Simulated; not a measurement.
# YPd3H2BaGa2, PBE: a self-consistent calculation at fixed positions

Program: an electronic-structure code (development build), plane waves with its own PAW datasets. The cell is a stack of two films. It was generated, and needn't be a real material.

## Input

Lengths are in Å, energies in eV and positions fractional. Keys for the starting density, mixing and convergence are left out.

```yaml
crystal:
  lattice:
    - [4.359807, -0.005065, -0.017518]
    - [-0.005283, 4.512882, -0.02916]
    - [-0.035993, -0.057435, 8.94935]
  atoms:
    - { symbol: "Y", position: [0.472422, 0.591478, 0.10298] }
    - { symbol: Pd, position: [0.443058, 0.100429, 0.297834] }
    - { symbol: Pd, position: [0.99426, 0.566655, 0.295169] }
    - { symbol: Pd, position: [0.007033, 0.075431, 0.090875] }
    - { symbol: H, position: [0.02914, 0.046171, 0.873126] }
    - { symbol: H, position: [0.035102, 0.835245, 0.504418] }
    - { symbol: Ba, position: [0.562491, 0.973598, 0.686544] }
    - { symbol: Ga, position: [0.046649, 0.447095, 0.862711] }
    - { symbol: Ga, position: [0.067112, 0.439851, 0.509537] }
kpoints:
  mp_grid: { grid: [4, 4, 2], shift: [0.5, 0.0, 0.5] }
magnetization:
  spin_polarized: false
scf:
  occupations: { method: methfessel_paxton, width: 0.1609 }
  lower_state_search: "off"
hamiltonian:
  pseudopotentials: { kind: paw }
  xc: pbe
basis:
  ecutwfc: 420
```

## Result

- Free energy: -38315.6665 eV per cell, -4257.2963 eV per atom (its zero depends on the PAW datasets)
- Energy extrapolated to zero smearing: -38315.6665 eV per cell
- Valence electrons: 103
- k-points at the start of the run: 16
- Spin: not polarised

Electrons near each atom are the smooth valence density's integral over a sphere (radii in Å: Y 1.40, Pd 1.40, H 0.66, Ba 1.40, Ga 1.40). The spheres may overlap, only waves up to 11 Å⁻¹ are summed, and the values aren't ionic charges.

| Atom | Electrons |
|---|---|
| Y 1 | 8.92 |
| Pd 2 | 17.17 |
| Pd 3 | 17.59 |
| Pd 4 | 17.26 |
| H 5 | 0.63 |
| H 6 | 0.62 |
| Ba 7 | 7.37 |
| Ga 8 | 11.97 |
| Ga 9 | 12.55 |

Long-wave Fourier components of the smooth valence density, as its integral over the cell times exp(-iG·r), in electrons:

| h k l | d, Å | Re | Im |
|---|---|---|---|
| 0 0 1 | 8.949 | 4.47 | -29.2 |
| 0 1 0 | 4.513 | -8.05 | -11.5 |
| 0 0 2 | 4.474 | -10.6 | 1.65 |
| 1 0 0 | 4.360 | 24.6 | -12.2 |
| 0 1 -1 | 4.050 | 8.91 | 3.43 |
| 0 1 1 | 4.008 | 5.95 | -5.61 |
| 1 0 -1 | 3.932 | 9.24 | 1.37 |
| 1 0 1 | 3.907 | 0.54 | 1.47 |
| 0 1 -2 | 3.198 | -7.55 | 13.1 |
| 0 1 2 | 3.157 | -2.46 | -18.0 |
| 1 -1 0 | 3.139 | -18.6 | 6.84 |
| 1 0 -2 | 3.135 | 8.82 | -7.01 |
| 1 1 0 | 3.132 | -28.2 | 0.76 |
| 1 0 2 | 3.110 | 16.8 | 3.27 |

This state isn't known to be the ground state.
